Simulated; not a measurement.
# Pb2Ga4O8, PBE: a self-consistent calculation at fixed positions

Program: an electronic-structure code (development build), plane waves with its own PAW datasets. The cell is strained, with displaced atoms. It was generated, and needn't be a real material.

## Input

Lengths are in Å, energies in eV and positions fractional. Keys for the starting density, mixing and convergence are left out.

```yaml
crystal:
  lattice:
    - [-8.592747, 0.003072, 0.004238]
    - [-0.00258, -0.00333, 5.232277]
    - [-0.002978, 4.722852, 2.613133]
  atoms:
    - { symbol: Pb, position: [0.751297, 0.000539, 0.048232] }
    - { symbol: Pb, position: [0.263623, 0.003642, 0.963025] }
    - { symbol: Ga, position: [0.950617, 0.27908, 0.361208] }
    - { symbol: Ga, position: [0.045065, 0.621878, 0.663863] }
    - { symbol: Ga, position: [0.560655, 0.26707, 0.36389] }
    - { symbol: Ga, position: [0.445344, 0.62722, 0.656567] }
    - { symbol: O, position: [0.934308, 0.634324, 0.354333] }
    - { symbol: O, position: [0.053383, 0.975221, 0.64622] }
    - { symbol: O, position: [0.546626, 0.624787, 0.348624] }
    - { symbol: O, position: [0.430016, 0.975155, 0.642892] }
    - { symbol: O, position: [0.991902, 0.310791, 0.010046] }
    - { symbol: O, position: [0.487355, 0.32122, 0.99743] }
    - { symbol: O, position: [0.754077, 0.140145, 0.362163] }
    - { symbol: O, position: [0.257489, 0.54281, 0.61712] }
kpoints:
  mp_grid: { grid: [2, 4, 4], shift: [0.5, 0.5, 0.0] }
magnetization:
  spin_polarized: false
scf:
  occupations: { method: fermi_dirac }
  lower_state_search: "off"
hamiltonian:
  pseudopotentials: { kind: paw }
  xc: pbe
basis:
  ecutwfc: 420
```

## Result

- Free energy: -43486.6100 eV per cell, -3106.1864 eV per atom (its zero depends on the PAW datasets)
- Energy extrapolated to zero smearing: -43486.6100 eV per cell
- Valence electrons: 128
- k-points at the start of the run: 16
- Spin: not polarised

Electrons near each atom are the smooth valence density's integral over a sphere (radii in Å: Pb 1.40, Ga 1.40, O 0.95). The spheres may overlap, only waves up to 11 Å⁻¹ are summed, and the values aren't ionic charges.

| Atom | Electrons |
|---|---|
| Pb 1 | 11.94 |
| Pb 2 | 11.80 |
| Ga 3 | 13.38 |
| Ga 4 | 13.17 |
| Ga 5 | 13.15 |
| Ga 6 | 13.89 |
| O 7 | 5.70 |
| O 8 | 5.74 |
| O 9 | 5.70 |
| O 10 | 5.75 |
| O 11 | 5.72 |
| O 12 | 5.72 |
| O 13 | 5.82 |
| O 14 | 5.79 |

Long-wave Fourier components of the smooth valence density, as the integral over the cell of the density times exp(-iG·r), in electrons:

| h k l | d, Å | Re | Im |
|---|---|---|---|
| 1 0 0 | 8.593 | -0.59 | 0.20 |
| 0 0 1 | 4.724 | -15.3 | 0.24 |
| 0 1 0 | 4.580 | -0.60 | -9.37 |
| 0 1 1 | 4.575 | -3.08 | -11.3 |
| 2 0 0 | 4.296 | 28.9 | 5.62 |
| 1 0 1 | 4.141 | 28.8 | -0.86 |
| 1 0 -1 | 4.139 | -29.7 | -0.32 |
| 1 1 0 | 4.043 | 13.8 | 5.18 |
| 1 -1 0 | 4.041 | -15.0 | 6.09 |
| 1 1 1 | 4.040 | -10.2 | -4.71 |
| 1 -1 -1 | 4.036 | 7.75 | -5.04 |
| 2 0 1 | 3.180 | -26.2 | 3.25 |
| 2 0 -1 | 3.178 | -23.0 | -1.07 |
| 2 1 0 | 3.134 | -30.0 | -3.19 |

This state isn't known to be the ground state.
